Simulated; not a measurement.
# B4Hf4Fe4, PBE: a self-consistent calculation at fixed positions

Program: an electronic-structure code (development build), plane waves with its own PAW datasets. The cell is a known structure type with other elements put in, then strained and with its atoms displaced. It was generated, and needn't be a real material.

## Input

Lengths are in Å, energies in eV and positions fractional. Keys for the starting density, mixing and convergence are left out.

```yaml
crystal:
  lattice:
    - [6.131384, 0.033155, -0.019605]
    - [0.019658, 3.521442, 0.021907]
    - [-0.022469, 0.042347, 6.899372]
  atoms:
    - { symbol: B, position: [0.787564, 0.261016, 0.604255] }
    - { symbol: B, position: [0.739261, 0.729773, 0.11359] }
    - { symbol: B, position: [0.246431, 0.259353, 0.864753] }
    - { symbol: B, position: [0.243857, 0.734581, 0.402161] }
    - { symbol: Hf, position: [0.027441, 0.288185, 0.153812] }
    - { symbol: Hf, position: [0.467374, 0.790128, 0.655582] }
    - { symbol: Hf, position: [0.529188, 0.256407, 0.322062] }
    - { symbol: Hf, position: [0.953173, 0.756127, 0.823296] }
    - { symbol: Fe, position: [0.124351, 0.268376, 0.542951] }
    - { symbol: Fe, position: [0.387018, 0.772191, 0.063357] }
    - { symbol: Fe, position: [0.646403, 0.286371, 0.921138] }
    - { symbol: Fe, position: [0.858844, 0.712923, 0.448046] }
kpoints:
  mp_grid: { grid: [3, 5, 3], shift: [0.5, 0.5, 0.5] }
magnetization:
  spin_polarized: false
scf:
  occupations: { method: fermi_dirac }
  lower_state_search: "off"
hamiltonian:
  pseudopotentials: { kind: paw }
  xc: pbe
basis:
  ecutwfc: 420
```

## Result

- Free energy: -81434.9898 eV per cell, -6786.2491 eV per atom (its zero depends on the PAW datasets)
- Energy extrapolated to zero smearing: -81434.7897 eV per cell
- Valence electrons: 180
- k-points at the start of the run: 23
- Spin: not polarised

Electrons near each atom are the smooth valence density's integral over a sphere (radii in Å: B 1.15, Hf 1.40, Fe 1.40). The spheres may overlap, only waves up to 11 Å⁻¹ are summed, and the values aren't ionic charges.

| Atom | Electrons |
|---|---|
| B 1 | 3.05 |
| B 2 | 2.94 |
| B 3 | 2.76 |
| B 4 | 2.95 |
| Hf 5 | 24.17 |
| Hf 6 | 24.23 |
| Hf 7 | 24.22 |
| Hf 8 | 24.30 |
| Fe 9 | 16.33 |
| Fe 10 | 15.98 |
| Fe 11 | 16.12 |
| Fe 12 | 16.30 |

Long-wave Fourier components of the smooth valence density, as its integral over the cell times exp(-iG·r), in electrons:

| h k l | d, Å | Re | Im |
|---|---|---|---|
| 0 0 1 | 6.899 | -1.76 | 0.92 |
| 1 0 0 | 6.131 | -0.22 | 5.35 |
| 1 0 -1 | 4.598 | 10.8 | -0.57 |
| 1 0 1 | 4.568 | 3.49 | 5.23 |
| 0 1 0 | 3.521 | -5.91 | -0.07 |
| 0 0 2 | 3.449 | -0.04 | -2.66 |
| 0 1 1 | 3.152 | -41.5 | 4.59 |
| 0 1 -1 | 3.121 | 38.8 | -9.81 |
| 1 1 0 | 3.068 | -11.2 | -7.31 |
| 2 0 0 | 3.066 | 54.6 | 4.94 |
| 1 -1 0 | 3.039 | -7.62 | -1.72 |
| 1 0 -2 | 3.015 | 33.6 | -2.52 |
| 1 0 2 | 2.998 | -26.0 | -2.43 |
| 1 1 1 | 2.811 | 20.6 | -0.79 |

This state isn't known to be the ground state.
